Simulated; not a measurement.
# Zn4Br8, r2SCAN: a self-consistent calculation at fixed positions

Program: an electronic-structure code (development build), plane waves with its own PAW datasets. The cell is a crystal's, with a point defect. It was generated, and needn't be a real material.

## Input

Lengths are in Å, energies in eV and positions fractional. Keys for the starting density, mixing and convergence are left out.

```yaml
crystal:
  lattice:
    - [7.514991, -0.09327, 0.007901]
    - [-0.046635, 3.834251, -0.006125]
    - [3.768888, -0.064297, 10.653974]
  atoms:
    - { symbol: Zn, position: [0.028148, 0.005377, 0.988217] }
    - { symbol: Zn, position: [0.51336, 0.999294, 0.000475] }
    - { symbol: Zn, position: [0.9883, 0.476028, 0.496139] }
    - { symbol: Br, position: [0.478788, 0.459078, 0.505928] }
    - { symbol: Br, position: [0.443531, 0.465625, 0.129014] }
    - { symbol: Zn, position: [0.936336, 0.500866, 0.125137] }
    - { symbol: Br, position: [0.165369, 0.533715, 0.605663] }
    - { symbol: Br, position: [0.655496, 0.47369, 0.637834] }
    - { symbol: Br, position: [0.079973, 0.037715, 0.358374] }
    - { symbol: Br, position: [0.540363, 0.001565, 0.400847] }
    - { symbol: Br, position: [0.29778, 0.017489, 0.887498] }
    - { symbol: Br, position: [0.841114, 0.955585, 0.854974] }
kpoints:
  mp_grid: { grid: [3, 5, 2], shift: [0.0, 0.0, 0.0] }
magnetization:
  spin_polarized: false
scf:
  occupations: { method: fermi_dirac, width: 0.0311 }
  lower_state_search: "off"
hamiltonian:
  pseudopotentials: { kind: paw }
  xc: r2scan
basis:
  ecutwfc: 500
```

## Result

- Free energy: -35641.7537 eV per cell, -2970.1461 eV per atom (its zero depends on the PAW datasets)
- Energy extrapolated to zero smearing: -35641.7486 eV per cell
- Valence electrons: 104
- k-points at the start of the run: 16
- Spin: not polarised

Electrons near each atom are the smooth valence density's integral over a sphere (radii in Å: Zn 1.40, Br 1.40). The spheres may overlap, only waves up to 11 Å⁻¹ are summed, and the values aren't ionic charges.

| Atom | Electrons |
|---|---|
| Zn 1 | 11.97 |
| Zn 2 | 11.41 |
| Zn 3 | 11.68 |
| Br 4 | 6.91 |
| Br 5 | 6.21 |
| Zn 6 | 11.05 |
| Br 7 | 6.50 |
| Br 8 | 6.27 |
| Br 9 | 6.22 |
| Br 10 | 6.52 |
| Br 11 | 6.53 |
| Br 12 | 6.15 |

Long-wave Fourier components of the smooth valence density, as its integral over the cell times exp(-iG·r), in electrons:

| h k l | d, Å | Re | Im |
|---|---|---|---|
| 0 0 1 | 10.650 | 7.93 | -2.56 |
| 1 0 1 | 7.090 | -0.65 | -1.99 |
| 1 0 0 | 7.081 | 10.5 | -0.92 |
| 0 0 2 | 5.325 | 36.5 | -4.13 |
| 1 0 2 | 5.166 | 7.32 | -4.63 |
| 1 0 -1 | 5.155 | -0.04 | 3.71 |
| 0 1 0 | 3.833 | 0.40 | -3.75 |
| 2 0 1 | 3.757 | 10.4 | -3.52 |
| 1 0 3 | 3.709 | -3.97 | -3.80 |
| 1 0 -2 | 3.703 | -0.09 | -0.65 |
| 0 1 -1 | 3.611 | 28.7 | -2.64 |
| 0 1 1 | 3.603 | 25.0 | 7.05 |
| 0 0 3 | 3.550 | -0.13 | -2.73 |
| 2 0 2 | 3.545 | 32.1 | -7.53 |

This state isn't known to be the ground state.
